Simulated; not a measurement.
# Ge4La4, a composed functional: a self-consistent calculation at fixed positions

Program: an electronic-structure code (development build), plane waves with its own PAW datasets. The cell is strained, with displaced atoms. It was generated, and needn't be a real material.

## Input

Lengths are in Å, energies in eV and positions fractional. Keys for the starting density, mixing and convergence are left out.

```yaml
crystal:
  lattice:
    - [4.631064, 0.031193, -0.145276]
    - [2.268438, -7.113564, -0.210229]
    - [0.214934, -0.134833, -6.995456]
  atoms:
    - { symbol: Ge, position: [0.443623, 0.196482, 0.413948] }
    - { symbol: Ge, position: [0.616216, 0.791676, 0.958584] }
    - { symbol: Ge, position: [0.62942, 0.812114, 0.602396] }
    - { symbol: Ge, position: [0.348713, 0.192933, 0.071701] }
    - { symbol: La, position: [0.078713, 0.901265, 0.214491] }
    - { symbol: La, position: [0.938103, 0.090051, 0.808605] }
    - { symbol: La, position: [0.153923, 0.541472, 0.762121] }
    - { symbol: La, position: [0.728906, 0.453679, 0.270643] }
kpoints:
  mp_grid: { grid: [4, 3, 3], shift: [0.0, 0.5, 0.0] }
magnetization:
  spin_polarized: false
scf:
  occupations: { method: gaussian, width: 0.0151 }
  lower_state_search: "off"
hamiltonian:
  pseudopotentials: { kind: paw }
  xc: { exchange: r2scan, correlation: pbe }
basis:
  ecutwfc: 500
```

## Result

- Free energy: -42270.4675 eV per cell, -5283.8084 eV per atom (its zero depends on the PAW datasets)
- Energy extrapolated to zero smearing: -42270.4670 eV per cell
- Valence electrons: 100
- k-points at the start of the run: 19
- Spin: not polarised

Electrons near each atom are the smooth valence density's integral over a sphere (radii in Å: Ge 1.40, La 1.40). The spheres may overlap, only waves up to 11 Å⁻¹ are summed, and the values aren't ionic charges.

| Atom | Electrons |
|---|---|
| Ge 1 | 12.95 |
| Ge 2 | 13.11 |
| Ge 3 | 12.92 |
| Ge 4 | 13.10 |
| La 5 | 8.25 |
| La 6 | 8.24 |
| La 7 | 8.18 |
| La 8 | 8.20 |

Long-wave Fourier components of the smooth valence density, as its integral over the cell times exp(-iG·r), in electrons:

| h k l | d, Å | Re | Im |
|---|---|---|---|
| 0 1 0 | 7.125 | 14.8 | 0.29 |
| 0 0 1 | 6.981 | 7.43 | -1.54 |
| 0 1 1 | 5.087 | -13.1 | 1.41 |
| 0 1 -1 | 4.891 | 20.3 | 2.38 |
| 1 0 0 | 4.418 | -19.6 | 3.19 |
| 1 1 0 | 4.379 | -25.7 | 1.26 |
| 1 1 1 | 3.834 | -0.76 | -11.3 |
| 1 0 1 | 3.816 | -2.47 | 0.34 |
| 1 0 -1 | 3.656 | 11.3 | -10.0 |
| 1 1 -1 | 3.596 | -2.65 | -1.95 |
| 0 2 0 | 3.562 | -20.7 | -0.29 |
| 0 0 2 | 3.491 | 6.09 | -0.69 |
| 1 -1 0 | 3.339 | 15.5 | -2.39 |
| 1 2 0 | 3.288 | 11.6 | -2.21 |

This state isn't known to be the ground state.
